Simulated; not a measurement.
# Br3Cd2, PBE: a self-consistent calculation at fixed positions

Program: an electronic-structure code (development build), plane waves with its own PAW datasets. The cell is a crystal's, with a point defect. It was generated, and needn't be a real material.

## Input

Lengths are in Å, energies in eV and positions fractional. Keys for the starting density, mixing and convergence are left out.

```yaml
crystal:
  lattice:
    - [2.003523, 3.516101, 0.009561]
    - [-2.032938, 3.533084, -0.008815]
    - [0.057924, 0.001358, 12.760572]
  atoms:
    - { symbol: Br, position: [0.329143, 0.32868, 0.010433] }
    - { symbol: Br, position: [0.73796, 0.640294, 0.531514] }
    - { symbol: Cd, position: [0.329713, 0.328775, 0.371759] }
    - { symbol: Cd, position: [0.67929, 0.634322, 0.877582] }
    - { symbol: Br, position: [0.056086, 0.992624, 0.748561] }
kpoints:
  mp_grid: { grid: [5, 5, 2], shift: [0.0, 0.0, 0.5] }
magnetization:
  spin_polarized: false
scf:
  occupations: { method: fermi_dirac }
  lower_state_search: "off"
hamiltonian:
  pseudopotentials: { kind: paw }
  xc: pbe
basis:
  ecutwfc: 420
```

## Result

- Free energy: -24860.9919 eV per cell, -4972.1984 eV per atom (its zero depends on the PAW datasets)
- Energy extrapolated to zero smearing: -24860.9549 eV per cell
- Valence electrons: 61
- k-points at the start of the run: 25
- Spin: not polarised

Electrons near each atom are the smooth valence density's integral over a sphere (radii in Å: Br 1.40, Cd 1.40). The spheres may overlap, only waves up to 11 Å⁻¹ are summed, and the values aren't ionic charges.

| Atom | Electrons |
|---|---|
| Br 1 | 6.03 |
| Br 2 | 5.96 |
| Cd 3 | 18.44 |
| Cd 4 | 18.51 |
| Br 5 | 6.03 |

Long-wave Fourier components of the smooth valence density, as its integral over the cell times exp(-iG·r), in electrons:

| h k l | d, Å | Re | Im |
|---|---|---|---|
| 0 0 1 | 12.760 | 0.53 | 7.07 |
| 0 0 2 | 6.380 | 5.23 | 32.7 |
| 0 0 3 | 4.253 | 1.94 | -1.64 |
| 1 1 0 | 3.525 | -14.9 | -1.76 |
| 0 1 0 | 3.515 | -17.2 | -2.21 |
| 1 0 0 | 3.490 | -11.9 | -0.47 |
| 1 1 1 | 3.397 | 21.7 | -7.94 |
| 1 1 -1 | 3.397 | -17.7 | -17.4 |
| 0 1 -1 | 3.396 | 15.9 | 9.39 |
| 0 1 1 | 3.382 | -19.1 | 12.3 |
| 1 0 1 | 3.373 | -18.8 | 15.6 |
| 1 0 -1 | 3.360 | 16.7 | 7.67 |
| 0 0 4 | 3.190 | -19.3 | -3.20 |
| 0 1 -2 | 3.089 | -8.57 | 14.9 |

This state isn't known to be the ground state.
